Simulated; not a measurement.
# Si8Y8C4O, PBE: a self-consistent calculation at fixed positions

Program: an electronic-structure code (development build), plane waves with its own PAW datasets. The cell is a crystal's, with a point defect. It was generated, and needn't be a real material.

## Input

Lengths are in Å, energies in eV and positions fractional. Keys for the starting density, mixing and convergence are left out.

```yaml
crystal:
  lattice:
    - [-4.212557, 2.810444, 5.912899]
    - [4.115647, -8.285877, 1.833056]
    - [4.229172, 2.849792, 1.964198]
  atoms:
    - { symbol: Si, position: [0.273943, 0.482095, 0.751229] }
    - { symbol: Si, position: [0.271191, 0.988781, 0.253531] }
    - { symbol: Si, position: [0.741581, 0.219301, 0.529349] }
    - { symbol: Si, position: [0.748155, 0.738014, 0.994932] }
    - { symbol: Si, position: [0.233028, 0.245223, 0.979867] }
    - { symbol: Si, position: [0.248224, 0.77757, 0.49154] }
    - { symbol: Si, position: [0.754007, 0.027173, 0.698186] }
    - { symbol: Si, position: [0.736331, 0.505202, 0.228057] }
    - { symbol: "Y", position: [0.399286, 0.550038, 0.279778] }
    - { symbol: "Y", position: [0.384652, 0.041349, 0.754937] }
    - { symbol: "Y", position: [0.886963, 0.295422, 0.060742] }
    - { symbol: "Y", position: [0.889105, 0.810588, 0.488031] }
    - { symbol: "Y", position: [0.083329, 0.174102, 0.447794] }
    - { symbol: "Y", position: [0.093139, 0.690533, 0.003052] }
    - { symbol: "Y", position: [0.609893, 0.945925, 0.233264] }
    - { symbol: "Y", position: [0.560108, 0.42979, 0.702539] }
    - { symbol: C, position: [0.003598, 0.997901, 0.986138] }
    - { symbol: C, position: [0.996775, 0.504966, 0.53693] }
    - { symbol: C, position: [0.501374, 0.747403, 0.756841] }
    - { symbol: C, position: [0.514509, 0.234801, 0.260445] }
    - { symbol: O, position: [0.181969, 0.093318, 0.05957] }
kpoints:
  mp_grid: { grid: [3, 2, 4], shift: [0.5, 0.0, 0.0] }
magnetization:
  spin_polarized: false
scf:
  occupations: { method: gaussian, width: 0.0878 }
  lower_state_search: "off"
hamiltonian:
  pseudopotentials: { kind: paw }
  xc: pbe
basis:
  ecutwfc: 420
```

## Result

- Free energy: -37436.4612 eV per cell, -1782.6886 eV per atom (its zero depends on the PAW datasets)
- Energy extrapolated to zero smearing: -37436.4393 eV per cell
- Valence electrons: 142
- k-points at the start of the run: 14
- Spin: not polarised

Electrons near each atom are the smooth valence density's integral over a sphere (radii in Å: Si 1.40, Y 1.40, C 1.06, O 0.95). The spheres may overlap, only waves up to 11 Å⁻¹ are summed, and the values aren't ionic charges.

| Atom | Electrons |
|---|---|
| Si 1 | 3.47 |
| Si 2 | 4.05 |
| Si 3 | 3.70 |
| Si 4 | 3.37 |
| Si 5 | 5.72 |
| Si 6 | 3.47 |
| Si 7 | 3.70 |
| Si 8 | 3.40 |
| Y 9 | 9.00 |
| Y 10 | 9.11 |
| Y 11 | 9.00 |
| Y 12 | 9.01 |
| Y 13 | 9.11 |
| Y 14 | 8.96 |
| Y 15 | 9.06 |
| Y 16 | 9.10 |
| C 17 | 3.97 |
| C 18 | 3.17 |
| C 19 | 3.24 |
| C 20 | 3.31 |
| O 21 | 6.34 |

Long-wave Fourier components of the smooth valence density, as its integral over the cell times exp(-iG·r), in electrons:

| h k l | d, Å | Re | Im |
|---|---|---|---|
| 0 1 0 | 8.615 | 8.45 | -3.90 |
| 1 0 0 | 7.114 | 1.06 | -4.68 |
| 1 -1 0 | 7.064 | 6.76 | -2.03 |
| 0 0 1 | 5.456 | 1.29 | -7.05 |
| 0 1 -1 | 4.688 | 1.10 | 0.32 |
| 1 1 0 | 4.641 | 2.60 | -3.10 |
| 1 -2 0 | 4.600 | -1.69 | -0.18 |
| 0 1 1 | 4.535 | 1.42 | -3.99 |
| 1 -1 1 | 4.435 | 2.26 | -3.39 |
| 1 0 1 | 4.381 | 6.28 | -10.1 |
| 0 2 0 | 4.308 | 3.68 | -5.57 |
| 1 0 -1 | 4.280 | 2.38 | -0.29 |
| 1 -1 -1 | 4.210 | -18.1 | -2.12 |
| 2 -1 0 | 3.889 | -4.66 | -5.09 |

This state isn't known to be the ground state.
